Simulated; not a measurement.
# H8, PBE: a self-consistent calculation at fixed positions

Program: an electronic-structure code (development build), plane waves with its own PAW datasets. The cell is strained, with displaced atoms. It was generated, and needn't be a real material.

## Input

Lengths are in Å, energies in eV and positions fractional. Keys for the starting density, mixing and convergence are left out.

```yaml
crystal:
  lattice:
    - [4.903004, -0.093992, -4.890914]
    - [0.004425, 5.012755, 0.098417]
    - [5.124353, 0.102842, 5.112263]
  atoms:
    - { symbol: H, position: [0.005154, 0.989149, 2.2e-05] }
    - { symbol: H, position: [0.504772, 0.000545, 0.487086] }
    - { symbol: H, position: [0.002882, 0.987727, 0.504549] }
    - { symbol: H, position: [0.505975, 0.996007, 0.010408] }
    - { symbol: H, position: [0.252837, 0.482984, 0.252227] }
    - { symbol: H, position: [0.739625, 0.479419, 0.741385] }
    - { symbol: H, position: [0.249516, 0.514195, 0.748609] }
    - { symbol: H, position: [0.758774, 0.510287, 0.245972] }
kpoints:
  mp_grid: { grid: [3, 4, 3], shift: [0.5, 0.0, 0.0] }
magnetization:
  spin_polarized: false
scf:
  occupations: { method: fermi_dirac }
  lower_state_search: "off"
hamiltonian:
  pseudopotentials: { kind: paw }
  xc: pbe
basis:
  ecutwfc: 420
```

## Result

- Free energy: -103.1069 eV per cell, -12.8884 eV per atom (its zero depends on the PAW datasets)
- Energy extrapolated to zero smearing: -102.9016 eV per cell
- Valence electrons: 8
- k-points at the start of the run: 19
- Spin: not polarised

Electrons near each atom are the smooth valence density's integral over a sphere (radii in Å: H 0.66). The spheres may overlap, only waves up to 11 Å⁻¹ are summed, and the values aren't ionic charges.

| Atom | Electrons |
|---|---|
| H 1 | 0.39 |
| H 2 | 0.39 |
| H 3 | 0.39 |
| H 4 | 0.39 |
| H 5 | 0.39 |
| H 6 | 0.39 |
| H 7 | 0.39 |
| H 8 | 0.39 |

Long-wave Fourier components of the smooth valence density, as its integral over the cell times exp(-iG·r), in electrons:

| h k l | d, Å | Re | Im |
|---|---|---|---|
| 0 0 1 | 7.236 | -0.05 | -0.11 |
| 1 0 0 | 6.923 | -0.02 | 0.01 |
| 1 0 1 | 5.010 | 0.01 | 0.05 |
| 0 1 0 | 5.010 | 0.01 | 0.07 |
| 1 0 -1 | 4.995 | 0.00 | -0.07 |
| 0 1 1 | 4.176 | 0.04 | -0.06 |
| 1 -1 0 | 4.112 | -0.02 | -0.09 |
| 0 1 -1 | 4.065 | 0.04 | 0.11 |
| 1 1 0 | 4.008 | 0.05 | 0.12 |
| 0 0 2 | 3.618 | -0.01 | -0.12 |
| 1 -1 -1 | 3.609 | 0.00 | 0.10 |
| 1 1 1 | 3.543 | -0.02 | 0.40 |
| 1 -1 1 | 3.542 | 0.01 | -0.05 |
| 1 1 -1 | 3.470 | 0.00 | -0.44 |

This state isn't known to be the ground state.
